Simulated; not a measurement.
# KOsF3, a composed functional: a self-consistent calculation at fixed positions

Program: an electronic-structure code (development build), plane waves with its own PAW datasets. The cell is a known structure type with other elements put in, at an estimated volume. It was generated, and needn't be a real material.

## Input

Lengths are in Å, energies in eV and positions fractional. Keys for the starting density, mixing and convergence are left out.

```yaml
crystal:
  lattice:
    - [4.01198319, 0.0, 0.0]
    - [0.0, 4.01198319, 0.0]
    - [0.0, 0.0, 4.01198319]
  atoms:
    - { symbol: K, position: [0.5, 0.5, 0.5] }
    - { symbol: Os, position: [0.0, 0.0, 0.0] }
    - { symbol: F, position: [0.5, 0.0, 0.0] }
    - { symbol: F, position: [0.0, 0.5, 0.0] }
    - { symbol: F, position: [0.0, 0.0, 0.5] }
kpoints:
  mp_grid: { grid: [5, 5, 5], shift: [0.0, 0.0, 0.0] }
magnetization:
  spin_polarized: false
scf:
  occupations: { method: fermi_dirac, width: 0.015 }
  lower_state_search: "off"
hamiltonian:
  pseudopotentials: { kind: paw }
  xc: { exchange: slater, correlation: lyp }
basis:
  ecutwfc: 420
```

## Result

- Free energy: -14847.7458 eV per cell, -2969.5492 eV per atom (its zero depends on the PAW datasets)
- Energy extrapolated to zero smearing: -14847.7423 eV per cell
- Valence electrons: 46
- k-points at the start of the run: 10
- Spin: not polarised

Electrons near each atom are the smooth valence density's integral over a sphere (radii in Å: K 1.40, Os 1.40, F 0.96). The spheres may overlap, only waves up to 11 Å⁻¹ are summed, and the values aren't ionic charges.

| Atom | Electrons |
|---|---|
| K 1 | 7.86 |
| Os 2 | 15.41 |
| F 3 | 6.76 |
| F 4 | 6.76 |
| F 5 | 6.76 |

Long-wave Fourier components of the smooth valence density, as its integral over the cell times exp(-iG·r), in electrons:

| h k l | d, Å | Re | Im |
|---|---|---|---|
| 0 0 1 | 4.012 | 11.3 | 0.00 |
| 0 1 0 | 4.012 | 11.3 | 0.00 |
| 1 0 0 | 4.012 | 11.3 | 0.00 |
| 0 1 1 | 2.837 | 8.10 | 0.00 |
| 0 1 -1 | 2.837 | 8.10 | 0.00 |
| 1 0 1 | 2.837 | 8.10 | 0.00 |
| 1 0 -1 | 2.837 | 8.10 | 0.00 |
| 1 1 0 | 2.837 | 8.10 | 0.00 |
| 1 -1 0 | 2.837 | 8.10 | 0.00 |
| 1 1 1 | 2.316 | -10.6 | 0.00 |
| 1 1 -1 | 2.316 | -10.6 | 0.00 |
| 1 -1 1 | 2.316 | -10.6 | 0.00 |
| 1 -1 -1 | 2.316 | -10.6 | 0.00 |
| 0 0 2 | 2.006 | 19.9 | 0.00 |

This state isn't known to be the ground state.
